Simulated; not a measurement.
# F6TlCs3, r2SCAN: a self-consistent calculation at fixed positions

Program: an electronic-structure code (development build), plane waves with its own PAW datasets. The cell is a slab in vacuum. It was generated, and needn't be a real material.

## Input

Lengths are in Å, energies in eV and positions fractional. Keys for the starting density, mixing and convergence are left out.

```yaml
crystal:
  lattice:
    - [6.927627, 0.0, 0.0]
    - [-0.137992, 9.583531, 0.0]
    - [0.0, 0.0, 19.92020756]
  atoms:
    - { symbol: F, position: [0.241917, 0.788207, 0.49573421] }
    - { symbol: F, position: [0.269879, 0.054918, 0.50711069] }
    - { symbol: F, position: [0.461844, 0.587554, 0.56927705] }
    - { symbol: F, position: [0.465001, 0.289414, 0.57329762] }
    - { symbol: Tl, position: [0.119333, 0.939138, 0.42670238] }
    - { symbol: F, position: [0.8712, 0.919437, 0.51783299] }
    - { symbol: F, position: [0.822472, 0.472687, 0.53943977] }
    - { symbol: Cs, position: [0.069856, 0.413247, 0.43481492] }
    - { symbol: Cs, position: [0.575207, 0.671059, 0.44222282] }
    - { symbol: Cs, position: [0.602684, 0.215029, 0.44498857] }
kpoints:
  mp_grid: { grid: [3, 2, 1], shift: [0.5, 0.5, 0.0] }
magnetization:
  spin_polarized: false
scf:
  occupations: { method: fermi_dirac }
  lower_state_search: "off"
hamiltonian:
  pseudopotentials: { kind: paw }
  xc: r2scan
efield:
  axis: 3
  dipole_correction: true
  amplitude: -0.04
basis:
  ecutwfc: 500
```

## Result

- Free energy: -33370.4727 eV per cell, -3337.0473 eV per atom (its zero depends on the PAW datasets)
- Energy extrapolated to zero smearing: -33370.2263 eV per cell
- Valence electrons: 82
- k-points at the start of the run: 3
- Spin: not polarised

Electrons near each atom are the smooth valence density's integral over a sphere (radii in Å: F 0.96, Tl 1.40, Cs 1.40). The spheres may overlap, only waves up to 11 Å⁻¹ are summed, and the values aren't ionic charges.

| Atom | Electrons |
|---|---|
| F 1 | 6.64 |
| F 2 | 6.62 |
| F 3 | 6.44 |
| F 4 | 6.45 |
| Tl 5 | 11.22 |
| F 6 | 6.55 |
| F 7 | 6.55 |
| Cs 8 | 6.66 |
| Cs 9 | 6.66 |
| Cs 10 | 6.65 |

Long-wave Fourier components of the smooth valence density, as its integral over the cell times exp(-iG·r), in electrons:

| h k l | d, Å | Re | Im |
|---|---|---|---|
| 0 0 1 | 19.920 | -76.0 | -5.79 |
| 0 0 2 | 9.960 | 60.1 | 9.08 |
| 0 1 0 | 9.584 | 2.54 | 3.39 |
| 0 1 1 | 8.636 | -0.92 | -9.40 |
| 0 1 -1 | 8.636 | -4.91 | 2.14 |
| 1 0 0 | 6.927 | -3.14 | -8.91 |
| 0 1 2 | 6.906 | 0.63 | 14.4 |
| 0 1 -2 | 6.906 | 7.48 | -5.76 |
| 0 0 3 | 6.640 | -38.8 | -8.68 |
| 1 0 1 | 6.543 | -0.07 | 1.52 |
| 1 0 -1 | 6.543 | 5.27 | 14.8 |
| 1 0 2 | 5.687 | 3.71 | 5.01 |
| 1 0 -2 | 5.687 | -5.78 | -17.4 |
| 1 -1 0 | 5.653 | 6.72 | -18.1 |

This state isn't known to be the ground state.
